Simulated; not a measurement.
# C, r2SCAN: a self-consistent calculation at fixed positions

Program: an electronic-structure code (development build), plane waves with its own PAW datasets. The system is an isolated atom, molecule or cluster in a periodic box.

## Input

Lengths are in Å, energies in eV and positions fractional. Keys for the starting density, mixing and convergence are left out.

```yaml
crystal:
  lattice:
    - [9.929405, 0.0, 0.0]
    - [0.0, 10.383805, 0.0]
    - [0.0, 0.0, 9.231915]
  atoms:
    - { symbol: C, position: [0.478122, 0.908438, 0.198631] }
kpoints:
  mp_grid: { grid: [1, 1, 1], shift: [0.0, 0.0, 0.0] }
magnetization:
  spin_polarized: false
scf:
  occupations: { method: fermi_dirac, width: 0.0124 }
  lower_state_search: "off"
hamiltonian:
  pseudopotentials: { kind: paw }
  xc: r2scan
basis:
  ecutwfc: 500
```

## Result

- Free energy: -241.8953 eV per cell, -241.8953 eV per atom (its zero depends on the PAW datasets)
- Energy extrapolated to zero smearing: -241.8716 eV per cell
- Valence electrons: 4
- k-points at the start of the run: 1
- Spin: not polarised

Electrons near each atom are the smooth valence density's integral over a sphere (radii in Å: C 1.06). The spheres may overlap, only waves up to 11 Å⁻¹ are summed, and the values aren't ionic charges.

| Atom | Electrons |
|---|---|
| C 1 | 2.85 |

Long-wave Fourier components of the smooth valence density, as its integral over the cell times exp(-iG·r), in electrons:

| h k l | d, Å | Re | Im |
|---|---|---|---|
| 0 1 0 | 10.384 | 3.16 | 2.05 |
| 1 0 0 | 9.929 | -3.71 | -0.51 |
| 0 0 1 | 9.232 | 1.18 | -3.51 |
| 1 1 0 | 7.176 | -2.67 | -2.31 |
| 1 -1 0 | 7.176 | -3.20 | 1.50 |
| 0 1 1 | 6.899 | 2.73 | -2.18 |
| 0 1 -1 | 6.899 | -0.87 | 3.38 |
| 1 0 1 | 6.761 | -1.54 | 3.11 |
| 1 0 -1 | 6.761 | -0.64 | -3.42 |
| 1 1 1 | 5.666 | -2.82 | 1.67 |
| 1 1 -1 | 5.666 | 1.25 | -3.03 |
| 1 -1 1 | 5.666 | 0.38 | 3.26 |
| 1 -1 -1 | 5.666 | -2.26 | -2.38 |
| 0 2 0 | 5.192 | 1.29 | 2.89 |

A later search on this cell and these settings reached a state 17 meV per atom lower, so the state above isn't the ground state.
